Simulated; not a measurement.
# La4Sb4Au4, PBE: a self-consistent calculation at fixed positions

Program: an electronic-structure code (development build), plane waves with its own PAW datasets. The cell is strained, with displaced atoms. It was generated, and needn't be a real material.

## Input

Lengths are in Å, energies in eV and positions fractional. Keys for the starting density, mixing and convergence are left out.

```yaml
crystal:
  lattice:
    - [2.290308, 4.059909, -0.007885]
    - [-2.304037, 4.06783, -0.015518]
    - [0.027695, -0.04903, 17.060198]
  atoms:
    - { symbol: La, position: [0.009097, 0.990247, 0.99747] }
    - { symbol: La, position: [0.996838, 0.954427, 0.499517] }
    - { symbol: Sb, position: [0.358628, 0.31213, 0.11722] }
    - { symbol: Sb, position: [0.634063, 0.657756, 0.620305] }
    - { symbol: Sb, position: [0.25744, 0.377502, 0.385125] }
    - { symbol: Sb, position: [0.659031, 0.665588, 0.87732] }
    - { symbol: Au, position: [0.266846, 0.38539, 0.656707] }
    - { symbol: Au, position: [0.675617, 0.675089, 0.143844] }
    - { symbol: Au, position: [0.317735, 0.359085, 0.841287] }
    - { symbol: Au, position: [0.655028, 0.672896, 0.347407] }
    - { symbol: La, position: [0.022704, 0.954721, 0.248617] }
    - { symbol: La, position: [0.029528, 0.977329, 0.747048] }
kpoints:
  mp_grid: { grid: [5, 5, 1], shift: [0.5, 0.0, 0.5] }
magnetization:
  spin_polarized: false
scf:
  occupations: { method: methfessel_paxton, width: 0.0329 }
  lower_state_search: "off"
hamiltonian:
  pseudopotentials: { kind: paw }
  xc: pbe
basis:
  ecutwfc: 420
```

## Result

- Free energy: -103545.9493 eV per cell, -8628.8291 eV per atom (its zero depends on the PAW datasets)
- Energy extrapolated to zero smearing: -103545.9491 eV per cell
- Valence electrons: 180
- k-points at the start of the run: 13
- Spin: not polarised

Electrons near each atom are the smooth valence density's integral over a sphere (radii in Å: La 1.40, Sb 1.40, Au 1.40). The spheres may overlap, only waves up to 11 Å⁻¹ are summed, and the values aren't ionic charges.

| Atom | Electrons |
|---|---|
| La 1 | 8.14 |
| La 2 | 8.17 |
| Sb 3 | 13.27 |
| Sb 4 | 13.28 |
| Sb 5 | 13.31 |
| Sb 6 | 13.24 |
| Au 7 | 18.01 |
| Au 8 | 17.96 |
| Au 9 | 17.96 |
| Au 10 | 17.98 |
| La 11 | 8.21 |
| La 12 | 8.29 |

Long-wave Fourier components of the smooth valence density, as its integral over the cell times exp(-iG·r), in electrons:

| h k l | d, Å | Re | Im |
|---|---|---|---|
| 0 0 1 | 17.060 | 0.22 | 2.16 |
| 0 0 2 | 8.530 | -20.2 | -0.91 |
| 0 0 3 | 5.687 | 0.17 | -6.96 |
| 0 0 4 | 4.265 | -63.4 | -2.06 |
| 1 1 0 | 4.064 | -26.8 | 0.25 |
| 0 1 0 | 4.005 | -33.5 | 10.4 |
| 1 0 0 | 3.994 | -19.1 | -6.90 |
| 1 1 -1 | 3.958 | 13.1 | -2.46 |
| 1 1 1 | 3.948 | -13.1 | 3.49 |
| 0 1 -1 | 3.904 | -9.62 | 2.51 |
| 0 1 1 | 3.894 | 17.9 | -8.77 |
| 1 0 1 | 3.889 | 12.5 | 5.38 |
| 1 0 -1 | 3.889 | -23.3 | 2.65 |
| 1 1 -2 | 3.677 | 7.33 | -0.14 |

This state isn't known to be the ground state.
